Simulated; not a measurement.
# Mg4Si4Ce2, PBE: a self-consistent calculation at fixed positions

Program: an electronic-structure code (development build), plane waves with its own PAW datasets. The cell matches entry 1528260 of the Crystallography Open Database, at 0.967 times its volume per atom.

## Input

Lengths are in Å, energies in eV and positions fractional. Keys for the starting density, mixing and convergence are left out.

```yaml
crystal:
  lattice:
    - [4.20323486, 4.20323486, 0.0]
    - [0.0, 4.20323486, 5.70156446]
    - [4.20323486, 0.0, 5.70156446]
  atoms:
    - { symbol: Mg, position: [0.0, 0.5, 0.0] }
    - { symbol: Mg, position: [0.5, 0.0, 0.5] }
    - { symbol: Mg, position: [0.0, 0.0, 0.5] }
    - { symbol: Mg, position: [0.5, 0.5, 0.0] }
    - { symbol: Si, position: [0.38, 0.12, 0.12] }
    - { symbol: Si, position: [0.88, 0.62, 0.62] }
    - { symbol: Si, position: [0.12, 0.38, 0.38] }
    - { symbol: Si, position: [0.62, 0.88, 0.88] }
    - { symbol: Ce, position: [0.0, 0.0, 0.0] }
    - { symbol: Ce, position: [0.5, 0.5, 0.5] }
kpoints:
  mp_grid: { grid: [4, 4, 4], shift: [0.0, 0.0, 0.0] }
magnetization:
  spin_polarized: true
scf:
  occupations: { method: fermi_dirac }
hamiltonian:
  pseudopotentials: { kind: paw }
  xc: pbe
basis:
  ecutwfc: 420
```

## Result

- Free energy: -23392.4853 eV per cell, -2339.2485 eV per atom (its zero depends on the PAW datasets)
- Energy extrapolated to zero smearing: -23392.2711 eV per cell
- Valence electrons: 80
- k-points at the start of the run: 13
- Spin: collinear
- Total spin moment of the cell: about 1.4 μB

Electrons near each atom are the smooth valence density's integral over a sphere (radii in Å: Mg 1.40, Si 1.40, Ce 1.40). The spheres may overlap, only waves up to 11 Å⁻¹ are summed, and the values aren't ionic charges. The spin moments are the program's own, from other spheres that don't overlap.

| Atom | Electrons | Spin moment, μB |
|---|---|---|
| Mg 1 | 9.27 | 0.00 |
| Mg 2 | 9.27 | 0.00 |
| Mg 3 | 9.27 | 0.00 |
| Mg 4 | 9.27 | 0.00 |
| Si 5 | 3.38 | -0.01 |
| Si 6 | 3.38 | -0.01 |
| Si 7 | 3.38 | -0.01 |
| Si 8 | 3.38 | -0.01 |
| Ce 9 | 9.26 | 0.64 |
| Ce 10 | 9.26 | 0.64 |

Long-wave Fourier components of the smooth valence density, as its integral over the cell times exp(-iG·r), in electrons:

| h k l | d, Å | Re | Im |
|---|---|---|---|
| 0 1 1 | 5.702 | -16.8 | 0.00 |
| 1 0 1 | 4.203 | 5.51 | 0.00 |
| 1 1 0 | 4.203 | 5.51 | 0.00 |
| 1 0 -1 | 3.383 | 10.6 | 0.00 |
| 1 1 2 | 3.383 | 10.6 | 0.00 |
| 1 -1 0 | 3.383 | 10.6 | 0.00 |
| 1 2 1 | 3.383 | 10.6 | 0.00 |
| 0 1 -1 | 2.972 | -15.3 | 0.00 |
| 2 1 1 | 2.972 | -15.3 | 0.00 |
| 0 2 2 | 2.851 | 32.0 | 0.00 |
| 0 0 2 | 2.635 | 33.8 | 0.00 |
| 0 2 0 | 2.635 | 33.8 | 0.00 |
| 2 0 0 | 2.635 | 33.8 | 0.00 |
| 2 2 2 | 2.635 | 33.8 | 0.00 |

This state isn't known to be the ground state. An open f shell has many self-consistent states, and a run often ends in a higher one.
